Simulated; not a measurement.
# SH, PBE: a self-consistent calculation at fixed positions

Program: an electronic-structure code (development build), plane waves with its own PAW datasets. The system is an isolated atom, molecule or cluster in a periodic box.

## Input

Lengths are in Å, energies in eV and positions fractional. Keys for the starting density, mixing and convergence are left out.

```yaml
crystal:
  lattice:
    - [8.597206, 0.0, 0.0]
    - [0.0, 8.421793, 0.0]
    - [0.0, 0.0, 8.471502]
  atoms:
    - { symbol: S, position: [0.567416964, 0.458837807, 0.484167056], spin: 0.65 }
    - { symbol: H, position: [0.432583036, 0.541162193, 0.515832944] }
kpoints:
  mp_grid: { grid: [1, 1, 1], shift: [0.0, 0.0, 0.0] }
magnetization:
  spin_polarized: true
scf:
  occupations: { method: gaussian, width: 0.075 }
hamiltonian:
  pseudopotentials: { kind: paw }
  xc: pbe
basis:
  ecutwfc: 420
```

## Result

- Free energy: -916.4094 eV per cell, -458.2047 eV per atom (its zero depends on the PAW datasets)
- Energy extrapolated to zero smearing: -916.4094 eV per cell
- Valence electrons: 7
- k-points at the start of the run: 1
- Spin: collinear
- Total spin moment of the cell: about 1.0 μB

Electrons near each atom are the smooth valence density's integral over a sphere (radii in Å: S 1.32, H 0.66). The spheres may overlap, only waves up to 11 Å⁻¹ are summed, and the values aren't ionic charges. The spin moments are the program's own, from other spheres that don't overlap.

| Atom | Electrons | Spin moment, μB |
|---|---|---|
| S 1 | 5.13 | 0.14 |
| H 2 | 0.73 | -0.01 |

Long-wave Fourier components of the smooth valence density, as its integral over the cell times exp(-iG·r), in electrons:

| h k l | d, Å | Re | Im |
|---|---|---|---|
| 1 0 0 | 8.597 | -5.77 | 1.90 |
| 0 0 1 | 8.472 | -6.27 | -0.46 |
| 0 1 0 | 8.422 | -6.07 | -1.18 |
| 1 0 1 | 6.034 | 5.34 | -1.29 |
| 1 0 -1 | 6.034 | 5.01 | -2.08 |
| 1 1 0 | 6.016 | 5.53 | -0.66 |
| 1 -1 0 | 6.016 | 4.48 | -2.61 |
| 0 1 1 | 5.973 | 5.22 | 1.40 |
| 0 1 -1 | 5.973 | 5.68 | 0.66 |
| 1 1 1 | 4.905 | -4.92 | 0.22 |
| 1 1 -1 | 4.905 | -5.03 | 0.96 |
| 1 -1 1 | 4.905 | -4.38 | 2.03 |
| 1 -1 -1 | 4.905 | -3.70 | 2.56 |
| 2 0 0 | 4.299 | 3.14 | -2.42 |

This state isn't known to be the ground state.
